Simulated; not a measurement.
# Nb6Sn2, LDA +U: a self-consistent calculation at fixed positions

Program: an electronic-structure code (development build), plane waves with its own PAW datasets. The cell is a known structure type with other elements put in, at an estimated volume. It was generated, and needn't be a real material.

## Input

Lengths are in Å, energies in eV and positions fractional. Keys for the starting density, mixing and convergence are left out.

```yaml
crystal:
  lattice:
    - [5.05570089, 0.0, 0.0]
    - [0.0, 5.05570089, 0.0]
    - [0.0, 0.0, 5.05570089]
  atoms:
    - { symbol: Nb, position: [0.25, 0.0, 0.5] }
    - { symbol: Nb, position: [0.5, 0.75, 0.0] }
    - { symbol: Nb, position: [0.75, 0.0, 0.5] }
    - { symbol: Nb, position: [0.5, 0.25, 0.0] }
    - { symbol: Nb, position: [0.0, 0.5, 0.75] }
    - { symbol: Nb, position: [0.0, 0.5, 0.25] }
    - { symbol: Sn, position: [0.0, 0.0, 0.0] }
    - { symbol: Sn, position: [0.5, 0.5, 0.5] }
kpoints:
  mp_grid: { grid: [4, 4, 4], shift: [0.5, 0.5, 0.5] }
magnetization:
  spin_polarized: false
scf:
  occupations: { method: cold, width: 0.011 }
  lower_state_search: "off"
hamiltonian:
  pseudopotentials: { kind: paw }
  xc: lda
  hubbard: { projectors: atomic, sites: [{ species: Nb, l: d, u_eff: 3.69 }] }
basis:
  ecutwfc: 420
```

## Result

- Free energy: -38390.8579 eV per cell, -4798.8572 eV per atom (its zero depends on the PAW datasets)
- Energy extrapolated to zero smearing: -38390.8579 eV per cell
- Valence electrons: 106
- k-points at the start of the run: 4
- Spin: not polarised

Electrons near each atom are the smooth valence density's integral over a sphere (radii in Å: Nb 1.40, Sn 1.40). The spheres may overlap, only waves up to 11 Å⁻¹ are summed, and the values aren't ionic charges.

| Atom | Electrons |
|---|---|
| Nb 1 | 11.82 |
| Nb 2 | 11.82 |
| Nb 3 | 11.82 |
| Nb 4 | 11.82 |
| Nb 5 | 11.82 |
| Nb 6 | 11.82 |
| Sn 7 | 12.89 |
| Sn 8 | 12.89 |

Eigenvalues of the Hubbard occupation matrices (for one spin):

- Nb 1 4d: 0.57 0.66 0.66 0.71 0.71
- Nb 2 4d: 0.57 0.66 0.66 0.71 0.71
- Nb 3 4d: 0.57 0.66 0.66 0.71 0.71
- Nb 4 4d: 0.57 0.66 0.66 0.71 0.71
- Nb 5 4d: 0.57 0.66 0.66 0.71 0.71
- Nb 6 4d: 0.57 0.66 0.66 0.71 0.71

Long-wave Fourier components of the smooth valence density, as its integral over the cell times exp(-iG·r), in electrons:

| h k l | d, Å | Re | Im |
|---|---|---|---|
| 0 1 1 | 3.575 | 2.39 | 0.00 |
| 0 1 -1 | 3.575 | 2.39 | 0.00 |
| 1 0 1 | 3.575 | 2.39 | 0.00 |
| 1 0 -1 | 3.575 | 2.39 | 0.00 |
| 1 1 0 | 3.575 | 2.39 | 0.00 |
| 1 -1 0 | 3.575 | 2.39 | 0.00 |
| 0 0 2 | 2.528 | 25.0 | 0.00 |
| 0 2 0 | 2.528 | 25.0 | 0.00 |
| 2 0 0 | 2.528 | 25.0 | 0.00 |
| 0 1 2 | 2.261 | 18.5 | 0.00 |
| 0 1 -2 | 2.261 | 18.5 | 0.00 |
| 0 2 1 | 2.261 | -18.5 | 0.00 |
| 0 2 -1 | 2.261 | -18.5 | 0.00 |
| 1 0 2 | 2.261 | -18.5 | 0.00 |

This state isn't known to be the ground state.
